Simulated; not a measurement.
# Sb2SrAl2, r2SCAN: a self-consistent calculation at fixed positions

Program: an electronic-structure code (development build), plane waves with its own PAW datasets. The cell is a known structure type with other elements put in, then strained and with its atoms displaced. It was generated, and needn't be a real material.

## Input

Lengths are in Å, energies in eV and positions fractional. Keys for the starting density, mixing and convergence are left out.

```yaml
crystal:
  lattice:
    - [-0.069344, 4.393073, -0.036713]
    - [4.370923, -0.069344, -0.021404]
    - [2.177641, 2.207921, -5.337891]
  atoms:
    - { symbol: Sb, position: [0.388317, 0.394393, 0.224178] }
    - { symbol: Sb, position: [0.626407, 0.64049, 0.763307] }
    - { symbol: Sr, position: [0.003563, 0.015458, 0.998914] }
    - { symbol: Al, position: [0.719124, 0.255592, 0.501625] }
    - { symbol: Al, position: [0.27565, 0.754678, 0.480958] }
kpoints:
  mp_grid: { grid: [5, 5, 4], shift: [0.0, 0.5, 0.5] }
magnetization:
  spin_polarized: false
scf:
  occupations: { method: gaussian, width: 0.1374 }
  lower_state_search: "off"
hamiltonian:
  pseudopotentials: { kind: paw }
  xc: r2scan
basis:
  ecutwfc: 500
```

## Result

- Free energy: -17631.9028 eV per cell, -3526.3806 eV per atom (its zero depends on the PAW datasets)
- Energy extrapolated to zero smearing: -17631.8876 eV per cell
- Valence electrons: 46
- k-points at the start of the run: 50
- Spin: not polarised

Electrons near each atom are the smooth valence density's integral over a sphere (radii in Å: Sb 1.40, Sr 1.40, Al 1.40). The spheres may overlap, only waves up to 11 Å⁻¹ are summed, and the values aren't ionic charges.

| Atom | Electrons |
|---|---|
| Sb 1 | 13.64 |
| Sb 2 | 13.61 |
| Sr 3 | 8.18 |
| Al 4 | 2.36 |
| Al 5 | 2.35 |

Long-wave Fourier components of the smooth valence density, as its integral over the cell times exp(-iG·r), in electrons:

| h k l | d, Å | Re | Im |
|---|---|---|---|
| 0 0 1 | 5.308 | 6.83 | -0.03 |
| 1 0 1 | 4.082 | -10.2 | 0.04 |
| 0 1 1 | 4.055 | -10.7 | 0.64 |
| 1 0 0 | 4.033 | -10.2 | 0.59 |
| 0 1 0 | 4.026 | -9.35 | 1.10 |
| 1 -1 0 | 3.147 | 22.1 | 1.48 |
| 1 1 1 | 3.049 | 21.5 | -2.69 |
| 1 0 2 | 2.779 | 13.2 | 0.25 |
| 0 1 2 | 2.764 | 12.7 | -0.62 |
| 0 1 -1 | 2.736 | 13.8 | -1.89 |
| 1 0 -1 | 2.732 | 13.8 | -0.94 |
| 1 -1 1 | 2.713 | 6.13 | 0.55 |
| 1 -1 -1 | 2.701 | 6.89 | 0.32 |
| 1 1 2 | 2.666 | 7.46 | -0.59 |

This state isn't known to be the ground state.
